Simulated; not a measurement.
# Ir3Si2Ce, PBE: a self-consistent calculation at fixed positions

Program: an electronic-structure code (development build), plane waves with its own PAW datasets. The cell is a known structure type with other elements put in, at an estimated volume. It was generated, and needn't be a real material.

## Input

Lengths are in Å, energies in eV and positions fractional. Keys for the starting density, mixing and convergence are left out.

```yaml
crystal:
  lattice:
    - [2.93333, 5.080676, 0.0]
    - [-2.93333, 5.080676, 0.0]
    - [0.0, 0.0, 3.258547]
  atoms:
    - { symbol: Ir, position: [0.5, 0.5, 0.5] }
    - { symbol: Ir, position: [0.5, 0.0, 0.5] }
    - { symbol: Ir, position: [0.0, 0.5, 0.5] }
    - { symbol: Si, position: [0.3333, 0.3334, 0.0] }
    - { symbol: Si, position: [0.6666, 0.6667, 0.0] }
    - { symbol: Ce, position: [0.0, 0.0, 0.0] }
kpoints:
  mp_grid: { grid: [4, 4, 6], shift: [0.0, 0.0, 0.0] }
magnetization:
  spin_polarized: false
scf:
  occupations: { method: fermi_dirac }
  lower_state_search: "off"
hamiltonian:
  pseudopotentials: { kind: paw }
  xc: pbe
basis:
  ecutwfc: 420
```

## Result

- Free energy: -43657.0824 eV per cell, -7276.1804 eV per atom (its zero depends on the PAW datasets)
- Energy extrapolated to zero smearing: -43656.9258 eV per cell
- Valence electrons: 71
- k-points at the start of the run: 28
- Spin: not polarised

Electrons near each atom are the smooth valence density's integral over a sphere (radii in Å: Ir 1.40, Si 1.40, Ce 1.40). The spheres may overlap, only waves up to 11 Å⁻¹ are summed, and the values aren't ionic charges.

| Atom | Electrons |
|---|---|
| Ir 1 | 16.35 |
| Ir 2 | 16.35 |
| Ir 3 | 16.35 |
| Si 4 | 4.55 |
| Si 5 | 4.55 |
| Ce 6 | 9.35 |

Long-wave Fourier components of the smooth valence density, as its integral over the cell times exp(-iG·r), in electrons:

| h k l | d, Å | Re | Im |
|---|---|---|---|
| 1 0 0 | 5.081 | -8.20 | 0.00 |
| 0 1 0 | 5.081 | -8.20 | 0.00 |
| 1 1 0 | 5.081 | -8.20 | 0.00 |
| 0 0 1 | 3.259 | -24.4 | 0.00 |
| 1 -1 0 | 2.933 | -3.47 | 0.00 |
| 1 2 0 | 2.933 | -3.47 | 0.00 |
| 2 1 0 | 2.933 | -3.47 | 0.00 |
| 0 1 1 | 2.743 | 12.0 | 0.00 |
| 0 1 -1 | 2.743 | 12.0 | 0.00 |
| 1 0 1 | 2.743 | 12.0 | 0.00 |
| 1 0 -1 | 2.743 | 12.0 | 0.00 |
| 1 1 1 | 2.743 | 12.0 | 0.00 |
| 1 1 -1 | 2.743 | 12.0 | 0.00 |
| 2 0 0 | 2.540 | 27.4 | 0.00 |

This state isn't known to be the ground state.
